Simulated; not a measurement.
# Cu2C2S, RPBE with spin-orbit coupling: a self-consistent calculation at fixed positions

Program: an electronic-structure code (development build), plane waves with its own PAW datasets. The cell is a known structure type with other elements put in, at an estimated volume. It was generated, and needn't be a real material.

## Input

Lengths are in Å, energies in eV and positions fractional. Keys for the starting density, mixing and convergence are left out.

```yaml
crystal:
  lattice:
    - [0.67498065, -3.15252711, 0.0]
    - [0.67498065, -1.50400278, -2.77063599]
    - [7.02452769, 3.15252711, 0.0]
  atoms:
    - { symbol: Cu, position: [0.784, 0.608, 0.176], spin: 1, spin_axis: [0.91233, 0.40945, 0.0] }
    - { symbol: Cu, position: [0.216, 0.392, 0.824], spin: 1, spin_axis: [0.91233, 0.40945, 0.0] }
    - { symbol: C, position: [0.576, 0.212, 0.364] }
    - { symbol: C, position: [0.424, 0.788, 0.636] }
    - { symbol: S, position: [0.0, 0.0, 0.0] }
kpoints:
  mp_grid: { grid: [7, 6, 3], shift: [0.0, 0.5, 0.5] }
magnetization:
  noncollinear: true
  spin_orbit: true
scf:
  occupations: { method: fermi_dirac }
hamiltonian:
  pseudopotentials: { kind: paw_fr }
  xc: rpbe
basis:
  ecutwfc: 420
```

## Result

- Free energy: -14661.1650 eV per cell, -2932.2330 eV per atom (its zero depends on the PAW datasets)
- Energy extrapolated to zero smearing: -14661.1178 eV per cell
- Valence electrons: 52
- k-points at the start of the run: 63
- Spin: spinor wavefunctions, with every site's spin moment under 0.01 μB

Electrons near each atom are the smooth valence density's integral over a sphere (radii in Å: Cu 1.40, C 1.06, S 1.32). The spheres may overlap, only waves up to 11 Å⁻¹ are summed, and the values aren't ionic charges.

| Atom | Electrons |
|---|---|
| Cu 1 | 18.82 |
| Cu 2 | 18.82 |
| C 3 | 3.08 |
| C 4 | 3.08 |
| S 5 | 5.66 |

Long-wave Fourier components of the smooth valence density, as its integral over the cell times exp(-iG·r), in electrons:

| h k l | d, Å | Re | Im |
|---|---|---|---|
| 0 0 1 | 7.471 | 16.6 | 0.00 |
| 0 0 2 | 3.736 | -16.0 | 0.00 |
| 0 1 0 | 2.771 | -18.6 | 0.00 |
| 1 0 -1 | 2.771 | -18.6 | 0.00 |
| 1 1 0 | 2.771 | -18.6 | 0.00 |
| 0 1 1 | 2.709 | 4.66 | 0.00 |
| 1 0 0 | 2.709 | 4.66 | 0.00 |
| 1 1 -1 | 2.709 | 4.65 | 0.00 |
| 0 1 -1 | 2.499 | -20.3 | 0.00 |
| 1 0 -2 | 2.499 | -20.3 | 0.00 |
| 1 1 1 | 2.499 | -20.3 | 0.00 |
| 0 0 3 | 2.490 | -21.4 | 0.00 |
| 0 1 2 | 2.370 | 29.0 | 0.00 |
| 1 0 1 | 2.370 | 29.0 | 0.00 |

This state isn't known to be the ground state.
